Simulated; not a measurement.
# TmF2, a composed functional: a self-consistent calculation at fixed positions

Program: an electronic-structure code (development build), plane waves with its own PAW datasets. The system is an isolated atom, molecule or cluster in a periodic box.

## Input

Lengths are in Å, energies in eV and positions fractional. Keys for the starting density, mixing and convergence are left out.

```yaml
crystal:
  lattice:
    - [16.19576, 0.0, 0.0]
    - [0.0, 16.19576, 0.0]
    - [0.0, 0.0, 16.19576]
  atoms:
    - { symbol: Tm, position: [0.5, 0.5, 0.5] }
    - { symbol: F, position: [0.5, 0.5, 0.645500729] }
    - { symbol: F, position: [0.5, 0.5, 0.354499271] }
kpoints:
  mp_grid: { grid: [1, 1, 1], shift: [0.0, 0.0, 0.0] }
magnetization:
  spin_polarized: false
scf:
  occupations: { method: gaussian, width: 0.0368 }
hamiltonian:
  pseudopotentials: { kind: paw }
  xc: { exchange: r2scan, correlation: pbe }
basis:
  ecutwfc: 500
```

## Result

- Free energy: -14539.5366 eV per cell, -4846.5122 eV per atom (its zero depends on the PAW datasets)
- Energy extrapolated to zero smearing: -14539.5211 eV per cell
- Valence electrons: 37
- k-points at the start of the run: 1 (the crystal's symmetry wasn't imposed)
- Spin: not polarised

Electrons near each atom are the smooth valence density's integral over a sphere (radii in Å: Tm 1.40, F 0.96). The spheres may overlap, only waves up to 11 Å⁻¹ are summed, and the values aren't ionic charges.

| Atom | Electrons |
|---|---|
| Tm 1 | 20.78 |
| F 2 | 6.68 |
| F 3 | 6.68 |

Long-wave Fourier components of the smooth valence density, as its integral over the cell times exp(-iG·r), in electrons:

| h k l | d, Å | Re | Im |
|---|---|---|---|
| 0 0 1 | 16.196 | -30.6 | 0.00 |
| 0 1 0 | 16.196 | -36.6 | 0.00 |
| 1 0 0 | 16.196 | -36.6 | 0.00 |
| 0 1 1 | 11.452 | 30.3 | 0.00 |
| 0 1 -1 | 11.452 | 30.3 | 0.00 |
| 1 0 1 | 11.452 | 30.3 | 0.00 |
| 1 0 -1 | 11.452 | 30.3 | 0.00 |
| 1 1 0 | 11.452 | 36.2 | 0.00 |
| 1 -1 0 | 11.452 | 36.2 | 0.00 |
| 1 1 1 | 9.351 | -30.0 | 0.00 |
| 1 1 -1 | 9.351 | -30.0 | 0.00 |
| 1 -1 1 | 9.351 | -30.0 | 0.00 |
| 1 -1 -1 | 9.351 | -30.0 | 0.00 |
| 0 0 2 | 8.098 | 16.8 | 0.00 |

This state isn't known to be the ground state.
